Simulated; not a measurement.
# F6Cr2K2, r2SCAN +U: a self-consistent calculation at fixed positions

Program: an electronic-structure code (development build), plane waves with its own PAW datasets. The cell matches entry 4124105 of the Crystallography Open Database, at 1.045 times its volume per atom.

## Input

Lengths are in Å, energies in eV and positions fractional. Keys for the starting density, mixing and convergence are left out.

```yaml
crystal:
  lattice:
    - [-3.07051471, 3.07051471, 4.06978276]
    - [3.07051471, -3.07051471, 4.06978276]
    - [3.07051471, 3.07051471, -4.06978276]
  atoms:
    - { symbol: F, position: [0.75, 0.25, 0.5] }
    - { symbol: F, position: [0.25, 0.75, 0.5] }
    - { symbol: Cr, position: [0.5, 0.0, 0.5] }
    - { symbol: Cr, position: [0.0, 0.5, 0.5] }
    - { symbol: K, position: [0.25, 0.25, 0.0] }
    - { symbol: K, position: [0.75, 0.75, 0.0] }
    - { symbol: F, position: [0.732, 0.232, 0.964] }
    - { symbol: F, position: [0.232, 0.268, 0.5] }
    - { symbol: F, position: [0.268, 0.768, 0.036] }
    - { symbol: F, position: [0.768, 0.732, 0.5] }
kpoints:
  mp_grid: { grid: [4, 4, 4], shift: [0.5, 0.5, 0.5] }
magnetization:
  spin_polarized: true
scf:
  occupations: { method: fermi_dirac }
hamiltonian:
  pseudopotentials: { kind: paw }
  xc: r2scan
  hubbard:
    projectors: all-electron-ortho-atomic
    sites: [{ species: Cr, l: d, u_eff: 5.85 }]
basis:
  ecutwfc: 500
```

## Result

- Free energy: -14717.3888 eV per cell, -1471.7389 eV per atom (its zero depends on the PAW datasets)
- Energy extrapolated to zero smearing: -14717.3888 eV per cell
- Valence electrons: 88
- k-points at the start of the run: 32 (the crystal's symmetry wasn't imposed)
- Spin: collinear
- Total spin moment of the cell: about 8.0 μB

Electrons near each atom are the smooth valence density's integral over a sphere (radii in Å: F 0.96, Cr 1.40, K 1.40). The spheres may overlap, only waves up to 11 Å⁻¹ are summed, and the values aren't ionic charges. The spin moments are the program's own, from other spheres that don't overlap.

| Atom | Electrons | Spin moment, μB |
|---|---|---|
| F 1 | 6.78 | 0.01 |
| F 2 | 6.78 | 0.01 |
| Cr 3 | 13.20 | 3.19 |
| Cr 4 | 13.20 | 3.19 |
| K 5 | 7.80 | 0.00 |
| K 6 | 7.80 | 0.00 |
| F 7 | 6.75 | 0.01 |
| F 8 | 6.75 | 0.01 |
| F 9 | 6.75 | 0.01 |
| F 10 | 6.75 | 0.01 |

Long-wave Fourier components of the smooth valence density, as its integral over the cell times exp(-iG·r), in electrons:

| h k l | d, Å | Re | Im |
|---|---|---|---|
| 0 0 1 | 4.342 | -22.2 | 0.00 |
| 1 -1 0 | 4.342 | -22.2 | 0.00 |
| 1 1 -1 | 4.070 | 21.7 | 0.00 |
| 1 -1 1 | 3.071 | 18.4 | 0.00 |
| 1 -1 -1 | 3.071 | 18.4 | 0.00 |
| 0 2 -1 | 2.970 | -17.8 | 0.00 |
| 1 1 0 | 2.970 | -17.8 | 0.00 |
| 1 1 -2 | 2.970 | -17.8 | 0.00 |
| 2 0 -1 | 2.970 | -17.8 | 0.00 |
| 0 1 1 | 2.602 | 4.45 | 0.00 |
| 0 1 -2 | 2.602 | -4.45 | 0.00 |
| 1 0 1 | 2.602 | -4.45 | 0.00 |
| 1 0 -2 | 2.602 | 4.45 | 0.00 |
| 1 -2 0 | 2.602 | -4.45 | 0.00 |

This state isn't known to be the ground state.
